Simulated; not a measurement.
# Eu2O2Au2, PBE: a self-consistent calculation at fixed positions

Program: an electronic-structure code (development build), plane waves with its own PAW datasets. The cell is a known structure type with other elements put in, at an estimated volume. It was generated, and needn't be a real material.

## Input

Lengths are in Å, energies in eV and positions fractional. Keys for the starting density, mixing and convergence are left out.

```yaml
crystal:
  lattice:
    - [3.580087, 0.0, 0.0]
    - [0.0, 3.580087, 0.0]
    - [0.0, 0.0, 8.236083]
  atoms:
    - { symbol: Eu, position: [0.0, 0.5, 0.12] }
    - { symbol: Eu, position: [0.5, 0.0, 0.88] }
    - { symbol: O, position: [0.0, 0.0, 0.0] }
    - { symbol: O, position: [0.5, 0.5, 0.0] }
    - { symbol: Au, position: [0.0, 0.5, 0.675] }
    - { symbol: Au, position: [0.5, 0.0, 0.325] }
kpoints:
  mp_grid: { grid: [5, 5, 3], shift: [0.0, 0.0, 0.0] }
magnetization:
  spin_polarized: false
scf:
  occupations: { method: fermi_dirac }
  lower_state_search: "off"
hamiltonian:
  pseudopotentials: { kind: paw }
  xc: pbe
basis:
  ecutwfc: 420
```

## Result

- Free energy: -44957.2170 eV per cell, -7492.8695 eV per atom (its zero depends on the PAW datasets)
- Energy extrapolated to zero smearing: -44956.5974 eV per cell
- Valence electrons: 84
- k-points at the start of the run: 12
- Spin: not polarised

Electrons near each atom are the smooth valence density's integral over a sphere (radii in Å: Eu 1.40, O 0.95, Au 1.40). The spheres may overlap, only waves up to 11 Å⁻¹ are summed, and the values aren't ionic charges.

| Atom | Electrons |
|---|---|
| Eu 1 | 15.59 |
| Eu 2 | 15.59 |
| O 3 | 5.97 |
| O 4 | 5.97 |
| Au 5 | 17.78 |
| Au 6 | 17.78 |

Long-wave Fourier components of the smooth valence density, as its integral over the cell times exp(-iG·r), in electrons:

| h k l | d, Å | Re | Im |
|---|---|---|---|
| 0 0 1 | 8.236 | 18.0 | 0.00 |
| 0 0 2 | 4.118 | -5.33 | 0.00 |
| 0 1 1 | 3.283 | 0.00 | -8.37 |
| 0 1 -1 | 3.283 | 0.00 | 8.37 |
| 1 0 1 | 3.283 | 0.00 | 8.37 |
| 1 0 -1 | 3.283 | 0.00 | -8.37 |
| 0 0 3 | 2.745 | 18.4 | 0.00 |
| 0 1 2 | 2.702 | 0.00 | 34.5 |
| 0 1 -2 | 2.702 | 0.00 | -34.5 |
| 1 0 2 | 2.702 | 0.00 | -34.5 |
| 1 0 -2 | 2.702 | 0.00 | 34.5 |
| 1 1 0 | 2.531 | -27.9 | 0.00 |
| 1 -1 0 | 2.531 | -27.9 | 0.00 |
| 1 1 1 | 2.420 | 4.88 | 0.00 |

This state isn't known to be the ground state.
